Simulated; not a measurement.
# Cr2O2Cl2, r2SCANh: a self-consistent calculation at fixed positions

Program: an electronic-structure code (development build), plane waves with its own PAW datasets. The cell is a known structure type with other elements put in, then strained and with its atoms displaced. It was generated, and needn't be a real material.

## Input

Lengths are in Å, energies in eV and positions fractional. Keys for the starting density, mixing and convergence are left out.

```yaml
crystal:
  lattice:
    - [3.749364, -0.168814, 0.010711]
    - [-0.141239, 3.119587, 0.06629]
    - [0.02318, 0.171469, 7.857953]
  atoms:
    - { symbol: Cr, position: [0.201371, 0.17017, 0.097633], spin: 3.0 }
    - { symbol: Cr, position: [0.721023, 0.724608, 0.888253], spin: -3.0 }
    - { symbol: O, position: [0.246425, 0.693274, 0.998234], spin: 0.0 }
    - { symbol: O, position: [0.788629, 0.226509, 0.053154], spin: 0.0 }
    - { symbol: Cl, position: [0.277274, 0.777384, 0.34267], spin: 0.0 }
    - { symbol: Cl, position: [0.786674, 0.260953, 0.699875], spin: 0.0 }
kpoints:
  mp_grid: { grid: [5, 6, 3], shift: [0, 0, 0] }
magnetization:
  spin_polarized: true
scf:
  occupations: { method: fermi_dirac, width: 0.0812 }
hamiltonian:
  pseudopotentials: { kind: paw }
  xc: r2scanh
basis:
  ecutwfc: 500
```

## Result

- Free energy: -10070.9864 eV per cell, -1678.4977 eV per atom (its zero depends on the PAW datasets)
- Energy extrapolated to zero smearing: -10070.9863 eV per cell
- Valence electrons: 54
- k-points at the start of the run: 46
- Spin: collinear
- Total spin moment of the cell: about 0.0 μB

Electrons near each atom are the smooth valence density's integral over a sphere (radii in Å: Cr 1.40, O 0.95, Cl 1.28). The spheres may overlap, only waves up to 11 Å⁻¹ are summed, and the values aren't ionic charges. The spin moments are the program's own, from other spheres that don't overlap.

| Atom | Electrons | Spin moment, μB |
|---|---|---|
| Cr 1 | 15.60 | 1.91 |
| Cr 2 | 13.96 | -2.31 |
| O 3 | 6.00 | 0.03 |
| O 4 | 5.98 | 0.04 |
| Cl 5 | 6.28 | 0.02 |
| Cl 6 | 6.43 | -0.02 |

Long-wave Fourier components of the smooth valence density, as its integral over the cell times exp(-iG·r), in electrons:

| h k l | d, Å | Re | Im |
|---|---|---|---|
| 0 0 1 | 7.852 | 26.1 | -0.34 |
| 0 0 2 | 3.926 | 8.82 | -0.85 |
| 1 0 0 | 3.738 | 2.81 | 0.10 |
| 1 0 1 | 3.386 | -14.9 | -1.47 |
| 1 0 -1 | 3.364 | 19.6 | 2.14 |
| 0 1 0 | 3.108 | 2.57 | 0.73 |
| 0 1 1 | 2.934 | -4.52 | -4.94 |
| 0 1 -1 | 2.848 | 7.19 | 3.90 |
| 1 0 2 | 2.719 | -8.09 | -9.09 |
| 1 0 -2 | 2.695 | 10.5 | 1.82 |
| 0 0 3 | 2.617 | 4.82 | -6.37 |
| 1 -1 0 | 2.503 | 3.72 | 1.78 |
| 0 1 2 | 2.490 | -20.7 | -4.27 |
| 1 -1 -1 | 2.406 | 8.40 | -0.04 |

This state isn't known to be the ground state. A hybrid can settle in a wrong state on a partly filled d or f shell, so these values are doubtful.
